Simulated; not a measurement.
# FeAs, r2SCAN: a self-consistent calculation at fixed positions

Program: an electronic-structure code (development build), plane waves with its own PAW datasets. The cell is a known structure type with other elements put in, at an estimated volume. It was generated, and needn't be a real material.

## Input

Lengths are in Å, energies in eV and positions fractional. Keys for the starting density, mixing and convergence are left out.

```yaml
crystal:
  lattice:
    - [0.0, 2.63430962, 2.63430962]
    - [2.63430962, 0.0, 2.63430962]
    - [2.63430962, 2.63430962, 0.0]
  atoms:
    - { symbol: Fe, position: [0.0, 0.0, 0.0], spin: 0.13 }
    - { symbol: As, position: [0.5, 0.5, 0.5], spin: 0.6 }
kpoints:
  mp_grid: { grid: [6, 6, 6], shift: [0.0, 0.0, 0.0] }
magnetization:
  spin_polarized: true
scf:
  occupations: { method: fermi_dirac }
hamiltonian:
  pseudopotentials: { kind: paw }
  xc: r2scan
basis:
  ecutwfc: 500
```

## Result

- Free energy: -9349.8965 eV per cell, -4674.9483 eV per atom (its zero depends on the PAW datasets)
- Valence electrons: 31
- Spin: collinear
- Total spin moment of the cell: about 3.1 μB

Electrons near each atom are the smooth valence density's integral over a sphere (radii in Å: Fe 1.40, As 1.40). The spheres may overlap, only waves up to 11 Å⁻¹ are summed, and the values aren't ionic charges. The spin moments are the program's own, from other spheres that don't overlap.

| Atom | Electrons | Spin moment, μB |
|---|---|---|
| Fe 1 | 15.23 | 3.16 |
| As 2 | 14.14 | -0.09 |

Long-wave Fourier components of the smooth valence density, as its integral over the cell times exp(-iG·r), in electrons:

| h k l | d, Å | Re | Im |
|---|---|---|---|
| 0 0 1 | 3.042 | 1.28 | 0.00 |
| 0 1 0 | 3.042 | 1.24 | 0.00 |
| 1 0 0 | 3.042 | 1.28 | 0.00 |
| 1 1 1 | 3.042 | 1.28 | 0.00 |
| 0 1 1 | 2.634 | 19.6 | 0.00 |
| 1 0 1 | 2.634 | 19.6 | 0.00 |
| 1 1 0 | 2.634 | 19.6 | 0.00 |
| 0 1 -1 | 1.863 | 14.4 | 0.00 |
| 1 0 -1 | 1.863 | 14.5 | 0.00 |
| 1 1 2 | 1.863 | 14.5 | 0.00 |
| 1 2 1 | 1.863 | 14.4 | 0.00 |
| 1 -1 0 | 1.863 | 14.4 | 0.00 |
| 2 1 1 | 1.863 | 14.5 | 0.00 |
| 0 1 2 | 1.589 | 1.12 | 0.00 |

This state isn't known to be the ground state.
